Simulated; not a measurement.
# Cu2CaS2, a composed functional: a self-consistent calculation at fixed positions

Program: an electronic-structure code (development build), plane waves with its own PAW datasets. The cell is strained, with displaced atoms. It was generated, and needn't be a real material.

## Input

Lengths are in Å, energies in eV and positions fractional. Keys for the starting density, mixing and convergence are left out.

```yaml
crystal:
  lattice:
    - [1.996357, 3.462349, 0.039161]
    - [-2.012092, 3.471433, 0.029749]
    - [0.015582, 0.065868, 6.541691]
  atoms:
    - { symbol: Cu, position: [0.325996, 0.359278, 0.369383], spin: 1.0 }
    - { symbol: Cu, position: [0.693223, 0.663786, 0.617003], spin: 1.0 }
    - { symbol: Ca, position: [0.00631, 0.998087, 0.003913] }
    - { symbol: S, position: [0.282545, 0.387924, 0.71899] }
    - { symbol: S, position: [0.760656, 0.593076, 0.236206] }
kpoints:
  mp_grid: { grid: [3, 3, 2], shift: [0, 0, 0] }
magnetization:
  spin_polarized: true
scf:
  occupations: { method: gaussian, width: 0.039 }
hamiltonian:
  pseudopotentials: { kind: paw }
  xc:
    exchange: hjs_pbesol
    correlation: pbesol
    exx: { coeff: 0.324, omega: 0.177 }
basis:
  ecutwfc: 420
```

## Result

The hybrid ran on the mesh above. Its free energy and density were then corrected to a 5×5×3 mesh, by adding the change that a PBEsol run showed between the two meshes.

- Free energy: -16795.4336 eV per cell, -3359.0867 eV per atom (its zero depends on the PAW datasets)
- Valence electrons: 60
- k-points at the start of the run: 10
- Spin: collinear, with every site's spin moment under 0.01 μB

Electrons near each atom are the smooth valence density's integral over a sphere (radii in Å: Cu 1.40, Ca 1.40, S 1.32). The spheres may overlap, only waves up to 11 Å⁻¹ are summed, and the values aren't ionic charges.

| Atom | Electrons |
|---|---|
| Cu 1 | 18.70 |
| Cu 2 | 18.63 |
| Ca 3 | 8.44 |
| S 4 | 5.52 |
| S 5 | 5.54 |

Long-wave Fourier components of the smooth valence density, as its integral over the cell times exp(-iG·r), in electrons:

| h k l | d, Å | Re | Im |
|---|---|---|---|
| 0 0 1 | 6.541 | -17.5 | -1.36 |
| 0 1 0 | 3.477 | -16.9 | 1.07 |
| 1 1 0 | 3.466 | -13.2 | 2.19 |
| 1 0 0 | 3.463 | -6.66 | 0.60 |
| 0 0 2 | 3.270 | 0.57 | -1.98 |
| 1 1 1 | 3.088 | 29.8 | -3.18 |
| 1 0 1 | 3.079 | 0.78 | -0.15 |
| 0 1 1 | 3.078 | 4.28 | 0.79 |
| 0 1 -1 | 3.063 | 31.5 | -2.88 |
| 1 0 -1 | 3.043 | 27.7 | -1.39 |
| 1 1 -1 | 3.038 | 3.33 | 0.18 |
| 1 1 2 | 2.403 | -16.1 | 1.14 |
| 1 0 2 | 2.395 | 28.2 | 0.15 |
| 0 1 2 | 2.389 | 27.7 | 0.88 |

This state isn't known to be the ground state.
